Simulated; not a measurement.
# NiSc2Se4, PBEsol: a self-consistent calculation at fixed positions

Program: an electronic-structure code (development build), plane waves with its own PAW datasets. The cell is a known structure type with other elements put in, then strained and with its atoms displaced. It was generated, and needn't be a real material.

## Input

Lengths are in Å, energies in eV and positions fractional. Keys for the starting density, mixing and convergence are left out.

```yaml
crystal:
  lattice:
    - [-0.015429, 3.527603, -0.04716]
    - [3.13616, -1.777588, 0.034909]
    - [0.265402, 0.15707, -11.805993]
  atoms:
    - { symbol: Ni, position: [0.003088, 0.014927, 0.995987], spin: 2.0 }
    - { symbol: Sc, position: [0.914493, 0.863641, 0.740246] }
    - { symbol: Sc, position: [0.045443, 0.085455, 0.257867] }
    - { symbol: Se, position: [0.327604, 0.674049, 0.63871] }
    - { symbol: Se, position: [0.665959, 0.329778, 0.35936] }
    - { symbol: Se, position: [0.314431, 0.652552, 0.111491] }
    - { symbol: Se, position: [0.677868, 0.318452, 0.888476] }
kpoints:
  mp_grid: { grid: [6, 6, 2], shift: [0.5, 0.5, 0.5] }
magnetization:
  spin_polarized: true
  magnetic_field: 36.09
scf:
  occupations: { method: gaussian, width: 0.024 }
hamiltonian:
  pseudopotentials: { kind: paw }
  xc: pbesol
basis:
  ecutwfc: 420
```

## Result

- Free energy: -31730.0569 eV per cell, -4532.8653 eV per atom (its zero depends on the PAW datasets)
- Energy extrapolated to zero smearing: -31730.0562 eV per cell
- Valence electrons: 104
- k-points at the start of the run: 36
- Spin: collinear
- Total spin moment of the cell: about 1.8 μB

Electrons near each atom are the smooth valence density's integral over a sphere (radii in Å: Ni 1.38, Sc 1.40, Se 1.40). The spheres may overlap, only waves up to 11 Å⁻¹ are summed, and the values aren't ionic charges. The spin moments are the program's own, from other spheres that don't overlap.

| Atom | Electrons | Spin moment, μB |
|---|---|---|
| Ni 1 | 17.84 | 0.98 |
| Sc 2 | 10.31 | 0.04 |
| Sc 3 | 10.22 | 0.04 |
| Se 4 | 15.44 | 0.02 |
| Se 5 | 15.40 | 0.02 |
| Se 6 | 15.29 | 0.15 |
| Se 7 | 15.35 | 0.14 |

Long-wave Fourier components of the smooth valence density, as its integral over the cell times exp(-iG·r), in electrons:

| h k l | d, Å | Re | Im |
|---|---|---|---|
| 0 0 1 | 11.804 | 20.3 | 0.32 |
| 0 0 2 | 5.902 | -2.28 | 0.56 |
| 0 0 3 | 3.935 | 27.0 | 1.58 |
| 0 1 0 | 3.128 | 2.07 | -0.55 |
| 1 -1 0 | 3.084 | 1.23 | 1.07 |
| 1 0 0 | 3.060 | 5.51 | 0.79 |
| 0 1 1 | 3.038 | 0.34 | -1.99 |
| 0 1 -1 | 3.009 | 22.2 | -2.72 |
| 1 -1 1 | 2.994 | 11.6 | 0.90 |
| 1 0 1 | 2.986 | 9.64 | -0.58 |
| 1 -1 -1 | 2.974 | 9.90 | 2.81 |
| 0 0 4 | 2.951 | -14.8 | 1.16 |
| 1 0 -1 | 2.939 | 15.7 | -0.06 |
| 0 1 2 | 2.786 | 40.7 | -0.54 |

This state isn't known to be the ground state.
